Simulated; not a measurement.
# Li4Se2, r2SCAN: a self-consistent calculation at fixed positions

Program: an electronic-structure code (development build), plane waves with its own PAW datasets. The cell is strained, with displaced atoms. It was generated, and needn't be a real material.

## Input

Lengths are in Å, energies in eV and positions fractional. Keys for the starting density, mixing and convergence are left out.

```yaml
crystal:
  lattice:
    - [-2.972436, -0.015489, 2.98674]
    - [2.948201, 0.003515, 2.962505]
    - [0.019003, 5.958419, -0.011974]
  atoms:
    - { symbol: Li, position: [0.994222, 0.49255, 0.245586] }
    - { symbol: Li, position: [0.508783, 0.979405, 0.757643] }
    - { symbol: Li, position: [0.996538, 0.486927, 0.743664] }
    - { symbol: Li, position: [0.496406, 0.019459, 0.253723] }
    - { symbol: Se, position: [0.025799, 0.016779, 0.007191] }
    - { symbol: Se, position: [0.505549, 0.5141, 0.506813] }
kpoints:
  mp_grid: { grid: [4, 4, 3], shift: [0.5, 0.5, 0.5] }
magnetization:
  spin_polarized: false
scf:
  occupations: { method: cold, width: 0.2229 }
  lower_state_search: "off"
hamiltonian:
  pseudopotentials: { kind: paw }
  xc: r2scan
basis:
  ecutwfc: 500
```

## Result

- Free energy: -11785.2776 eV per cell, -1964.2129 eV per atom (its zero depends on the PAW datasets)
- Energy extrapolated to zero smearing: -11785.2776 eV per cell
- Valence electrons: 44
- k-points at the start of the run: 24
- Spin: not polarised

Electrons near each atom are the smooth valence density's integral over a sphere (radii in Å: Li 1.40, Se 1.40). The spheres may overlap, only waves up to 11 Å⁻¹ are summed, and the values aren't ionic charges.

| Atom | Electrons |
|---|---|
| Li 1 | 2.83 |
| Li 2 | 2.83 |
| Li 3 | 2.84 |
| Li 4 | 2.84 |
| Se 5 | 15.25 |
| Se 6 | 15.25 |

Long-wave Fourier components of the smooth valence density, as its integral over the cell times exp(-iG·r), in electrons:

| h k l | d, Å | Re | Im |
|---|---|---|---|
| 0 0 1 | 5.958 | 0.03 | -0.04 |
| 1 0 0 | 4.214 | -0.16 | -1.47 |
| 0 1 0 | 4.179 | -0.04 | -0.49 |
| 1 0 -1 | 3.452 | 23.9 | -1.31 |
| 1 0 1 | 3.428 | 23.3 | -3.39 |
| 0 1 1 | 3.424 | 23.2 | -3.35 |
| 0 1 -1 | 3.419 | 24.2 | -1.25 |
| 0 0 2 | 2.979 | 14.4 | -1.92 |
| 1 1 0 | 2.974 | 14.0 | -4.55 |
| 1 -1 0 | 2.960 | 14.4 | 0.17 |
| 1 1 -1 | 2.666 | -0.58 | -1.42 |
| 1 -1 -1 | 2.658 | 0.69 | -1.07 |
| 1 1 1 | 2.657 | -0.03 | -1.43 |
| 1 -1 1 | 2.644 | -0.73 | -1.08 |

This state isn't known to be the ground state.
